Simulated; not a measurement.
# Te, r2SCAN: a self-consistent calculation at fixed positions

Program: an electronic-structure code (development build), plane waves with its own PAW datasets. The system is an isolated atom, molecule or cluster in a periodic box.

## Input

Lengths are in Å, energies in eV and positions fractional. Keys for the starting density, mixing and convergence are left out.

```yaml
crystal:
  lattice:
    - [8.57869, 0.0, 0.0]
    - [0.0, 9.528404, 0.0]
    - [0.0, 0.0, 11.812716]
  atoms:
    - { symbol: Te, position: [0.749995, 0.734543, 0.583608] }
kpoints:
  mp_grid: { grid: [1, 1, 1], shift: [0.0, 0.0, 0.0] }
magnetization:
  spin_polarized: false
scf:
  occupations: { method: gaussian, width: 0.0385 }
  lower_state_search: "off"
hamiltonian:
  pseudopotentials: { kind: paw }
  xc: r2scan
basis:
  ecutwfc: 500
```

## Result

- Free energy: -6991.4408 eV per cell, -6991.4408 eV per atom (its zero depends on the PAW datasets)
- Energy extrapolated to zero smearing: -6991.4111 eV per cell
- Valence electrons: 16
- k-points at the start of the run: 1
- Spin: not polarised

Electrons near each atom are the smooth valence density's integral over a sphere (radii in Å: Te 1.40). The spheres may overlap, only waves up to 11 Å⁻¹ are summed, and the values aren't ionic charges.

| Atom | Electrons |
|---|---|
| Te 1 | 13.81 |

Long-wave Fourier components of the smooth valence density, as its integral over the cell times exp(-iG·r), in electrons:

| h k l | d, Å | Re | Im |
|---|---|---|---|
| 0 0 1 | 11.813 | -13.2 | 7.68 |
| 0 1 0 | 9.528 | -1.45 | 14.9 |
| 1 0 0 | 8.579 | 0.00 | 14.8 |
| 0 1 1 | 7.416 | -5.96 | -13.1 |
| 0 1 -1 | 7.416 | 8.38 | -11.7 |
| 1 0 1 | 6.941 | -7.10 | -12.3 |
| 1 0 -1 | 6.941 | 7.11 | -12.3 |
| 1 1 0 | 6.375 | -13.8 | -1.34 |
| 1 -1 0 | 6.375 | 13.8 | -1.34 |
| 0 0 2 | 5.906 | 6.74 | -11.8 |
| 1 1 1 | 5.611 | 12.1 | -5.54 |
| 1 1 -1 | 5.611 | 10.8 | 7.78 |
| 1 -1 1 | 5.611 | -10.8 | 7.77 |
| 1 -1 -1 | 5.611 | -12.1 | -5.54 |

This state isn't known to be the ground state.
